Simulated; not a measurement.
# Tm2As4Cu2, PBE: a self-consistent calculation at fixed positions

Program: an electronic-structure code (development build), plane waves with its own PAW datasets. The cell matches entry 8100828 of the Crystallography Open Database, at 0.991 times its volume per atom.

## Input

Lengths are in Å, energies in eV and positions fractional. Keys for the starting density, mixing and convergence are left out.

```yaml
crystal:
  lattice:
    - [3.84250975, 0.0, 0.0]
    - [0.0, 3.84250975, 0.0]
    - [0.0, 0.0, 9.74884803]
  atoms:
    - { symbol: Tm, position: [0.25, 0.25, 0.23632] }
    - { symbol: Tm, position: [0.75, 0.75, 0.76368] }
    - { symbol: As, position: [0.75, 0.25, 0.0] }
    - { symbol: As, position: [0.25, 0.75, 0.0] }
    - { symbol: As, position: [0.75, 0.75, 0.33565] }
    - { symbol: As, position: [0.25, 0.25, 0.66435] }
    - { symbol: Cu, position: [0.75, 0.25, 0.5] }
    - { symbol: Cu, position: [0.25, 0.75, 0.5] }
  symmetry: { detect: false, time_reversal: true }
kpoints:
  mp_grid: { grid: [5, 5, 2], shift: [0.0, 0.0, 0.0] }
magnetization:
  spin_polarized: true
scf:
  occupations: { method: methfessel_paxton, width: 0.044 }
  lower_state_search: "off"
hamiltonian:
  pseudopotentials: { kind: paw }
  xc: pbe
basis:
  ecutwfc: 420
```

## Result

- Free energy: -58503.5069 eV per cell, -7312.9384 eV per atom (its zero depends on the PAW datasets)
- Energy extrapolated to zero smearing: -58503.5077 eV per cell
- Valence electrons: 144
- k-points at the start of the run: 26
- Spin: collinear
- Total spin moment of the cell: about 0.0 μB

Electrons near each atom are the smooth valence density's integral over a sphere (radii in Å: Tm 1.40, As 1.40, Cu 1.40). The spheres may overlap, only waves up to 11 Å⁻¹ are summed, and the values aren't ionic charges. The spin moments are the program's own, from other spheres that don't overlap.

| Atom | Electrons | Spin moment, μB |
|---|---|---|
| Tm 1 | 20.96 | -1.45 |
| Tm 2 | 20.96 | 1.45 |
| As 3 | 14.09 | 0.00 |
| As 4 | 14.09 | 0.00 |
| As 5 | 14.31 | -0.01 |
| As 6 | 14.31 | 0.01 |
| Cu 7 | 18.74 | 0.00 |
| Cu 8 | 18.74 | 0.00 |

Long-wave Fourier components of the smooth valence density, as its integral over the cell times exp(-iG·r), in electrons:

| h k l | d, Å | Re | Im |
|---|---|---|---|
| 0 0 1 | 9.749 | -19.2 | 0.00 |
| 0 0 2 | 4.874 | 8.94 | 0.00 |
| 0 1 1 | 3.575 | -15.1 | 0.00 |
| 0 1 -1 | 3.575 | 15.1 | 0.00 |
| 1 0 1 | 3.575 | -15.1 | 0.00 |
| 1 0 -1 | 3.575 | 15.1 | 0.00 |
| 0 0 3 | 3.250 | 3.60 | 0.00 |
| 0 1 2 | 3.018 | -23.2 | 0.00 |
| 0 1 -2 | 3.018 | 23.2 | 0.00 |
| 1 0 2 | 3.018 | -23.2 | 0.00 |
| 1 0 -2 | 3.018 | 23.2 | 0.00 |
| 1 1 0 | 2.717 | -1.75 | 0.00 |
| 1 -1 0 | 2.717 | 1.75 | 0.00 |
| 1 1 1 | 2.617 | -2.06 | 0.00 |

This state isn't known to be the ground state. An open f shell has many self-consistent states, and a run often ends in a higher one.
